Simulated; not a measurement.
# Se6K3Cs, BLYP: a self-consistent calculation at fixed positions

Program: an electronic-structure code (development build), plane waves with its own PAW datasets. The cell is a crystal's, with a point defect. It was generated, and needn't be a real material.

## Input

Lengths are in Å, energies in eV and positions fractional. Keys for the starting density, mixing and convergence are left out.

```yaml
crystal:
  lattice:
    - [3.885616, 5.256311, -0.007025]
    - [3.878178, -5.250814, -0.005242]
    - [0.012306, 0.001322, -7.779464]
  atoms:
    - { symbol: Se, position: [0.090247, 0.399747, 0.010239] }
    - { symbol: Se, position: [0.918198, 0.574662, 0.496523] }
    - { symbol: Se, position: [0.581077, 0.911718, 0.009246] }
    - { symbol: Se, position: [0.400576, 0.086464, 0.514573] }
    - { symbol: K, position: [0.564976, 0.424304, 0.136832] }
    - { symbol: K, position: [0.415317, 0.571402, 0.656882] }
    - { symbol: Cs, position: [0.092865, 0.886101, 0.872581] }
    - { symbol: K, position: [0.907382, 0.113559, 0.360354] }
    - { symbol: Se, position: [0.809398, 0.196384, 0.835494] }
    - { symbol: Se, position: [0.19919, 0.753945, 0.325708] }
kpoints:
  mp_grid: { grid: [3, 3, 3], shift: [0.5, 0.0, 0.0] }
magnetization:
  spin_polarized: false
scf:
  occupations: { method: cold, width: 0.0263 }
  lower_state_search: "off"
hamiltonian:
  pseudopotentials: { kind: paw }
  xc: blyp
total_charge: -1
basis:
  ecutwfc: 420
```

## Result

- Free energy: -43201.6120 eV per cell, -4320.1612 eV per atom (its zero depends on the PAW datasets)
- Energy extrapolated to zero smearing: -43201.6116 eV per cell
- Valence electrons: 133
- k-points at the start of the run: 14
- Spin: not polarised

Electrons near each atom are the smooth valence density's integral over a sphere (radii in Å: Se 1.40, K 1.40, Cs 1.40). The spheres may overlap, only waves up to 11 Å⁻¹ are summed, and the values aren't ionic charges.

| Atom | Electrons |
|---|---|
| Se 1 | 15.12 |
| Se 2 | 15.13 |
| Se 3 | 15.07 |
| Se 4 | 14.99 |
| K 5 | 7.85 |
| K 6 | 7.84 |
| Cs 7 | 6.77 |
| K 8 | 7.85 |
| Se 9 | 15.09 |
| Se 10 | 15.04 |

Long-wave Fourier components of the smooth valence density, as its integral over the cell times exp(-iG·r), in electrons:

| h k l | d, Å | Re | Im |
|---|---|---|---|
| 0 0 1 | 7.779 | 1.64 | -1.45 |
| 1 0 0 | 6.248 | 8.74 | -2.81 |
| 0 1 0 | 6.240 | 2.64 | -1.79 |
| 1 -1 0 | 5.254 | -36.8 | 6.46 |
| 1 0 1 | 4.878 | -13.2 | 10.0 |
| 0 1 1 | 4.873 | 15.1 | -7.31 |
| 1 0 -1 | 4.865 | 9.55 | 14.0 |
| 0 1 -1 | 4.862 | -10.4 | -14.4 |
| 1 -1 1 | 4.354 | -6.48 | 41.8 |
| 1 -1 -1 | 4.353 | 11.2 | 37.2 |
| 0 0 2 | 3.890 | 32.3 | 15.2 |
| 1 1 0 | 3.882 | -3.27 | 0.95 |
| 1 1 1 | 3.478 | 2.88 | -1.11 |
| 1 1 -1 | 3.469 | -1.91 | -0.34 |

This state isn't known to be the ground state.
